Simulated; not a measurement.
# Zr2Zn4, a composed functional: a self-consistent calculation at fixed positions

Program: an electronic-structure code (development build), plane waves with its own PAW datasets. The cell is a known structure type with other elements put in, at an estimated volume. It was generated, and needn't be a real material.

## Input

Lengths are in Å, energies in eV and positions fractional. Keys for the starting density, mixing and convergence are left out.

```yaml
crystal:
  lattice:
    - [0.0, 3.677243, 3.677243]
    - [3.677243, 0.0, 3.677243]
    - [3.677243, 3.677243, 0.0]
  atoms:
    - { symbol: Zr, position: [0.0, 0.0, 0.0] }
    - { symbol: Zr, position: [0.25, 0.25, 0.25] }
    - { symbol: Zn, position: [0.625, 0.625, 0.625] }
    - { symbol: Zn, position: [0.125, 0.625, 0.625] }
    - { symbol: Zn, position: [0.625, 0.625, 0.125] }
    - { symbol: Zn, position: [0.625, 0.125, 0.625] }
kpoints:
  mp_grid: { grid: [3, 3, 3], shift: [0, 0, 0] }
magnetization:
  spin_polarized: false
scf:
  occupations: { method: fermi_dirac, width: 0.1398 }
hamiltonian:
  pseudopotentials: { kind: paw }
  xc:
    exchange: pbe
    correlation: pbe
    exx: [{ coeff: 0.301, omega: 0.751 }, { coeff: 0.063 }]
basis:
  ecutwfc: 420
```

## Result

The hybrid ran on the mesh above. Its free energy and density were then corrected to a 4×4×4 mesh, by adding the change that a PBE run showed between the two meshes.

- Free energy: -21649.9871 eV per cell, -3608.3312 eV per atom (its zero depends on the PAW datasets)
- Valence electrons: 72
- k-points at the start of the run: 4
- Spin: not polarised

Electrons near each atom are the smooth valence density's integral over a sphere (radii in Å: Zr 1.40, Zn 1.40). The spheres may overlap, only waves up to 11 Å⁻¹ are summed, and the values aren't ionic charges.

| Atom | Electrons |
|---|---|
| Zr 1 | 9.99 |
| Zr 2 | 9.99 |
| Zn 3 | 11.53 |
| Zn 4 | 11.53 |
| Zn 5 | 11.53 |
| Zn 6 | 11.53 |

Long-wave Fourier components of the smooth valence density, as its integral over the cell times exp(-iG·r), in electrons:

| h k l | d, Å | Re | Im |
|---|---|---|---|
| 0 1 0 | 4.246 | -5.84 | 5.84 |
| 1 0 0 | 4.246 | -5.84 | 5.84 |
| 0 0 1 | 4.246 | -5.84 | 5.84 |
| 1 1 1 | 4.246 | -5.84 | -5.84 |
| 1 2 1 | 2.600 | 9.62 | 0.00 |
| 1 -1 0 | 2.600 | 9.62 | 0.00 |
| 2 1 1 | 2.600 | 9.62 | 0.00 |
| 0 1 -1 | 2.600 | 9.62 | 0.00 |
| 1 0 -1 | 2.600 | 9.62 | 0.00 |
| 1 1 2 | 2.600 | 9.62 | 0.00 |
| 0 2 1 | 2.217 | 13.6 | 13.6 |
| 1 2 0 | 2.217 | 13.6 | 13.6 |
| 1 -1 1 | 2.217 | 13.6 | -13.6 |
| 1 -1 -1 | 2.217 | 13.6 | 13.6 |

This state isn't known to be the ground state.
